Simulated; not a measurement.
# ScSb, r2SCAN: a self-consistent calculation at fixed positions

Program: an electronic-structure code (development build), plane waves with its own PAW datasets. The cell matches entry 1527139 of the Crystallography Open Database, at 0.975 times its volume per atom.

## Input

Lengths are in Å, energies in eV and positions fractional. Keys for the starting density, mixing and convergence are left out.

```yaml
crystal:
  lattice:
    - [0.0, 2.90161, 2.90161]
    - [2.90161, 0.0, 2.90161]
    - [2.90161, 2.90161, 0.0]
  atoms:
    - { symbol: Sc, position: [0.5, 0.5, 0.5] }
    - { symbol: Sb, position: [0.0, 0.0, 0.0] }
kpoints:
  mp_grid: { grid: [5, 5, 5], shift: [0.0, 0.0, 0.0] }
magnetization:
  spin_polarized: false
scf:
  occupations: { method: fermi_dirac }
  lower_state_search: "off"
hamiltonian:
  pseudopotentials: { kind: paw }
  xc: r2scan
basis:
  ecutwfc: 500
```

## Result

- Free energy: -8641.9557 eV per cell, -4320.9778 eV per atom (its zero depends on the PAW datasets)
- Energy extrapolated to zero smearing: -8641.9492 eV per cell
- Valence electrons: 26
- k-points at the start of the run: 10
- Spin: not polarised

Electrons near each atom are the smooth valence density's integral over a sphere (radii in Å: Sc 1.40, Sb 1.40). The spheres may overlap, only waves up to 11 Å⁻¹ are summed, and the values aren't ionic charges.

| Atom | Electrons |
|---|---|
| Sc 1 | 9.48 |
| Sb 2 | 13.39 |

Long-wave Fourier components of the smooth valence density, as its integral over the cell times exp(-iG·r), in electrons:

| h k l | d, Å | Re | Im |
|---|---|---|---|
| 1 1 1 | 3.350 | 2.93 | 0.00 |
| 0 0 1 | 3.350 | 2.93 | 0.00 |
| 0 1 0 | 3.350 | 2.93 | 0.00 |
| 1 0 0 | 3.350 | 2.93 | 0.00 |
| 0 1 1 | 2.902 | 14.7 | 0.00 |
| 1 0 1 | 2.902 | 14.7 | 0.00 |
| 1 1 0 | 2.902 | 14.7 | 0.00 |
| 0 1 -1 | 2.052 | 10.2 | 0.00 |
| 1 0 -1 | 2.052 | 10.2 | 0.00 |
| 1 1 2 | 2.052 | 10.2 | 0.00 |
| 1 2 1 | 2.052 | 10.2 | 0.00 |
| 1 -1 0 | 2.052 | 10.2 | 0.00 |
| 2 1 1 | 2.052 | 10.2 | 0.00 |
| 0 2 1 | 1.750 | 1.52 | 0.00 |

This state isn't known to be the ground state.
